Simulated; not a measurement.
# Nd3Pt3Hg3, PBE: a self-consistent calculation at fixed positions

Program: an electronic-structure code (development build), plane waves with its own PAW datasets. The cell is a known structure type with other elements put in, then strained and with its atoms displaced. It was generated, and needn't be a real material.

## Input

Lengths are in Å, energies in eV and positions fractional. Keys for the starting density, mixing and convergence are left out.

```yaml
crystal:
  lattice:
    - [3.794537, 6.98377, -0.103671]
    - [-3.955805, 7.076878, 0.088623]
    - [-0.096134, -0.004343, 3.904266]
  atoms:
    - { symbol: Nd, position: [0.600255, 0.385937, 0.482111] }
    - { symbol: Nd, position: [0.429972, 0.973317, 0.468164] }
    - { symbol: Nd, position: [0.978615, 0.55123, 0.49688] }
    - { symbol: Pt, position: [0.989129, 0.986848, 0.496263] }
    - { symbol: Pt, position: [0.32601, 0.353283, 0.018839] }
    - { symbol: Pt, position: [0.62408, 0.682733, 0.988393] }
    - { symbol: Hg, position: [0.225162, 0.753933, 0.010258] }
    - { symbol: Hg, position: [0.693525, 0.99355, 0.05293] }
    - { symbol: Hg, position: [0.970945, 0.264728, 0.084493] }
kpoints:
  mp_grid: { grid: [3, 3, 5], shift: [0.0, 0.5, 0.0] }
magnetization:
  spin_polarized: false
scf:
  occupations: { method: fermi_dirac }
  lower_state_search: "off"
hamiltonian:
  pseudopotentials: { kind: paw }
  xc: pbe
basis:
  ecutwfc: 420
```

## Result

- Free energy: -101003.1680 eV per cell, -11222.5742 eV per atom (its zero depends on the PAW datasets)
- Energy extrapolated to zero smearing: -101002.2405 eV per cell
- Valence electrons: 156
- k-points at the start of the run: 23
- Spin: not polarised

Electrons near each atom are the smooth valence density's integral over a sphere (radii in Å: Nd 1.40, Pt 1.40, Hg 1.40). The spheres may overlap, only waves up to 11 Å⁻¹ are summed, and the values aren't ionic charges.

| Atom | Electrons |
|---|---|
| Nd 1 | 11.52 |
| Nd 2 | 11.62 |
| Nd 3 | 11.52 |
| Pt 4 | 16.95 |
| Pt 5 | 16.94 |
| Pt 6 | 17.04 |
| Hg 7 | 18.68 |
| Hg 8 | 18.73 |
| Hg 9 | 18.72 |

Long-wave Fourier components of the smooth valence density, as its integral over the cell times exp(-iG·r), in electrons:

| h k l | d, Å | Re | Im |
|---|---|---|---|
| 1 1 0 | 7.029 | 6.51 | -0.57 |
| 0 1 0 | 6.850 | 8.15 | 1.99 |
| 1 0 0 | 6.715 | 3.02 | 3.94 |
| 1 2 0 | 4.051 | 12.0 | 13.4 |
| 2 1 0 | 3.967 | 24.2 | -18.7 |
| 0 0 1 | 3.901 | 29.5 | -17.2 |
| 1 -1 0 | 3.871 | 1.25 | 18.4 |
| 2 2 0 | 3.514 | 2.25 | -0.82 |
| 0 1 1 | 3.453 | -14.8 | -0.12 |
| 1 0 -1 | 3.440 | -14.4 | -0.82 |
| 0 2 0 | 3.425 | 1.37 | 14.5 |
| 1 1 -1 | 3.415 | -4.48 | 1.08 |
| 1 1 1 | 3.406 | -6.99 | 2.69 |
| 2 0 0 | 3.357 | 8.77 | -8.12 |

This state isn't known to be the ground state.
